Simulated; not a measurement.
# CsClO4, r2SCAN: a self-consistent calculation at fixed positions

Program: an electronic-structure code (development build), plane waves with its own PAW datasets. The cell matches entry 1010572 of the Crystallography Open Database, at 0.977 times its volume per atom.

## Input

Lengths are in Å, energies in eV and positions fractional. Keys for the starting density, mixing and convergence are left out.

```yaml
crystal:
  lattice:
    - [0.0, 3.94866125, 3.94866125]
    - [3.94866125, 0.0, 3.94866125]
    - [3.94866125, 3.94866125, 0.0]
  atoms:
    - { symbol: Cs, position: [0.5, 0.5, 0.5] }
    - { symbol: Cl, position: [0.0, 0.0, 0.0] }
    - { symbol: O, position: [0.127, 0.127, 0.127] }
    - { symbol: O, position: [0.619, 0.127, 0.127] }
    - { symbol: O, position: [0.127, 0.127, 0.619] }
    - { symbol: O, position: [0.127, 0.619, 0.127] }
kpoints:
  mp_grid: { grid: [4, 4, 4], shift: [0.0, 0.0, 0.0] }
magnetization:
  spin_polarized: true
scf:
  occupations: { method: fermi_dirac }
hamiltonian:
  pseudopotentials: { kind: paw }
  xc: r2scan
basis:
  ecutwfc: 500
```

## Result

- Free energy: -9033.4241 eV per cell, -1505.5707 eV per atom (its zero depends on the PAW datasets)
- Energy extrapolated to zero smearing: -9033.4238 eV per cell
- Valence electrons: 40
- k-points at the start of the run: 8
- Spin: collinear, with every site's spin moment under 0.01 μB

Electrons near each atom are the smooth valence density's integral over a sphere (radii in Å: Cs 1.40, Cl 1.28, O 0.95). The spheres may overlap, only waves up to 11 Å⁻¹ are summed, and the values aren't ionic charges.

| Atom | Electrons |
|---|---|
| Cs 1 | 6.69 |
| Cl 2 | 7.05 |
| O 3 | 5.48 |
| O 4 | 5.48 |
| O 5 | 5.48 |
| O 6 | 5.48 |

Long-wave Fourier components of the smooth valence density, as its integral over the cell times exp(-iG·r), in electrons:

| h k l | d, Å | Re | Im |
|---|---|---|---|
| 0 1 0 | 4.559 | 6.49 | -7.74 |
| 1 0 0 | 4.559 | 6.49 | -7.74 |
| 0 0 1 | 4.559 | 6.49 | -7.74 |
| 1 1 1 | 4.559 | 6.49 | 7.74 |
| 1 1 0 | 3.949 | 8.37 | 0.00 |
| 0 1 1 | 3.949 | 8.37 | 0.00 |
| 1 0 1 | 3.949 | 8.37 | 0.00 |
| 1 -1 0 | 2.792 | 5.01 | 0.00 |
| 0 1 -1 | 2.792 | 5.01 | 0.00 |
| 1 0 -1 | 2.792 | 5.01 | 0.00 |
| 1 2 1 | 2.792 | 5.01 | 0.00 |
| 2 1 1 | 2.792 | 5.01 | 0.00 |
| 1 1 2 | 2.792 | 5.01 | 0.00 |
| 0 1 2 | 2.381 | -4.76 | -5.19 |

This state isn't known to be the ground state.
